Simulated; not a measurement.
# Tm2Se6Yb2, r2SCAN: a self-consistent calculation at fixed positions

Program: an electronic-structure code (development build), plane waves with its own PAW datasets. The cell is a known structure type with other elements put in, then strained and with its atoms displaced. It was generated, and needn't be a real material.

## Input

Lengths are in Å, energies in eV and positions fractional. Keys for the starting density, mixing and convergence are left out.

```yaml
crystal:
  lattice:
    - [3.933511, -0.0018, -0.000134]
    - [1.969682, -6.395925, -0.000799]
    - [0.000329, -0.001107, -9.675871]
  atoms:
    - { symbol: Tm, position: [0.759156, 0.496493, 0.751567] }
    - { symbol: Tm, position: [0.273863, 0.494926, 0.253919] }
    - { symbol: Se, position: [0.352862, 0.286891, 0.932464] }
    - { symbol: Se, position: [0.643479, 0.709554, 0.437744] }
    - { symbol: Se, position: [0.639117, 0.713695, 0.063915] }
    - { symbol: Se, position: [0.35334, 0.282866, 0.562973] }
    - { symbol: Yb, position: [0.994274, 0.006793, 0.003486] }
    - { symbol: Yb, position: [0.007655, 0.002014, 0.500763] }
    - { symbol: Se, position: [0.101398, 0.829998, 0.751297] }
    - { symbol: Se, position: [0.904155, 0.177793, 0.248415] }
kpoints:
  mp_grid: { grid: [5, 3, 2], shift: [0.5, 0.5, 0.5] }
magnetization:
  spin_polarized: false
scf:
  occupations: { method: methfessel_paxton, width: 0.1065 }
  lower_state_search: standard
hamiltonian:
  pseudopotentials: { kind: paw }
  xc: r2scan
total_charge: 1
basis:
  ecutwfc: 500
```

## Result

- Free energy: -86351.9766 eV per cell, -8635.1977 eV per atom (its zero depends on the PAW datasets)
- Energy extrapolated to zero smearing: -86351.9737 eV per cell
- Valence electrons: 189
- k-points at the start of the run: 15
- Spin: not polarised

Electrons near each atom are the smooth valence density's integral over a sphere (radii in Å: Tm 1.40, Se 1.40, Yb 1.40). The spheres may overlap, only waves up to 11 Å⁻¹ are summed, and the values aren't ionic charges.

| Atom | Electrons |
|---|---|
| Tm 1 | 20.66 |
| Tm 2 | 20.69 |
| Se 3 | 15.06 |
| Se 4 | 15.04 |
| Se 5 | 15.03 |
| Se 6 | 15.07 |
| Yb 7 | 22.09 |
| Yb 8 | 22.08 |
| Se 9 | 15.12 |
| Se 10 | 15.19 |

Long-wave Fourier components of the smooth valence density, as its integral over the cell times exp(-iG·r), in electrons:

| h k l | d, Å | Re | Im |
|---|---|---|---|
| 0 0 1 | 9.676 | -0.29 | -0.01 |
| 0 1 0 | 6.395 | 2.10 | -2.78 |
| 0 1 1 | 5.336 | -3.30 | 0.02 |
| 0 1 -1 | 5.335 | 4.19 | -0.78 |
| 0 0 2 | 4.838 | 12.3 | 0.53 |
| 0 1 2 | 3.859 | 53.3 | -2.14 |
| 0 1 -2 | 3.858 | 52.8 | 3.37 |
| 1 1 0 | 3.761 | 29.2 | -3.18 |
| 1 0 0 | 3.759 | 24.6 | -0.95 |
| 1 1 1 | 3.505 | 8.73 | -2.63 |
| 1 1 -1 | 3.505 | -7.75 | 3.52 |
| 1 0 -1 | 3.504 | 5.16 | -1.10 |
| 1 0 1 | 3.504 | -4.83 | 5.01 |
| 0 0 3 | 3.225 | -1.20 | -0.56 |

This state isn't known to be the ground state.
